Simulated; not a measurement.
# Y2Mn2O6, PBE: a self-consistent calculation at fixed positions

Program: an electronic-structure code (development build), plane waves with its own PAW datasets. The cell is disordered. It was generated, and needn't be a real material.

## Input

Lengths are in Å, energies in eV and positions fractional. Keys for the starting density, mixing and convergence are left out.

```yaml
crystal:
  lattice:
    - [5.49825, -0.981204, -0.197782]
    - [-0.023878, 5.69881, -0.038889]
    - [0.370131, -0.266478, 4.50149]
  atoms:
    - { symbol: "Y", position: [0.566577, 0.521103, 0.560431] }
    - { symbol: "Y", position: [0.016258, 0.214299, 0.49175] }
    - { symbol: Mn, position: [0.770239, 0.919116, 0.987477] }
    - { symbol: Mn, position: [0.218948, 0.607131, 0.076797] }
    - { symbol: O, position: [0.177063, 0.696081, 0.612995] }
    - { symbol: O, position: [0.524973, 0.215929, 0.027764] }
    - { symbol: O, position: [0.798841, 0.535097, 0.038089] }
    - { symbol: O, position: [0.594638, 0.956258, 0.437541] }
    - { symbol: O, position: [0.963186, 0.768022, 0.383428] }
    - { symbol: O, position: [0.218241, 0.098843, 0.940839] }
kpoints:
  mp_grid: { grid: [4, 3, 4], shift: [0.0, 0.0, 0.0] }
magnetization:
  spin_polarized: false
scf:
  occupations: { method: fermi_dirac }
  lower_state_search: "off"
hamiltonian:
  pseudopotentials: { kind: paw }
  xc: pbe
basis:
  ecutwfc: 420
```

## Result

- Free energy: -18887.6794 eV per cell, -1888.7679 eV per atom (its zero depends on the PAW datasets)
- Energy extrapolated to zero smearing: -18887.4458 eV per cell
- Valence electrons: 88
- k-points at the start of the run: 26
- Spin: not polarised

Electrons near each atom are the smooth valence density's integral over a sphere (radii in Å: Y 1.40, Mn 1.40, O 0.95). The spheres may overlap, only waves up to 11 Å⁻¹ are summed, and the values aren't ionic charges.

| Atom | Electrons |
|---|---|
| Y 1 | 8.75 |
| Y 2 | 8.75 |
| Mn 3 | 14.04 |
| Mn 4 | 14.03 |
| O 5 | 5.44 |
| O 6 | 5.35 |
| O 7 | 5.45 |
| O 8 | 5.43 |
| O 9 | 5.48 |
| O 10 | 5.38 |

Long-wave Fourier components of the smooth valence density, as its integral over the cell times exp(-iG·r), in electrons:

| h k l | d, Å | Re | Im |
|---|---|---|---|
| 0 1 0 | 5.597 | -0.75 | 12.5 |
| 1 0 0 | 5.492 | 5.34 | 2.82 |
| 0 0 1 | 4.510 | 11.6 | -4.77 |
| 1 -1 0 | 4.320 | 1.85 | 7.66 |
| 1 1 0 | 3.614 | 0.52 | 17.2 |
| 0 1 -1 | 3.614 | -0.57 | 0.74 |
| 1 0 1 | 3.564 | -0.58 | -2.29 |
| 0 1 1 | 3.418 | 5.86 | 4.02 |
| 1 0 -1 | 3.412 | -1.73 | 3.10 |
| 1 -1 1 | 3.251 | 0.01 | 4.54 |
| 1 -1 -1 | 3.003 | -2.75 | -4.77 |
| 1 1 -1 | 2.831 | -12.9 | 11.6 |
| 1 1 1 | 2.810 | 0.81 | 17.2 |
| 0 2 0 | 2.799 | 5.65 | -11.6 |

This state isn't known to be the ground state.
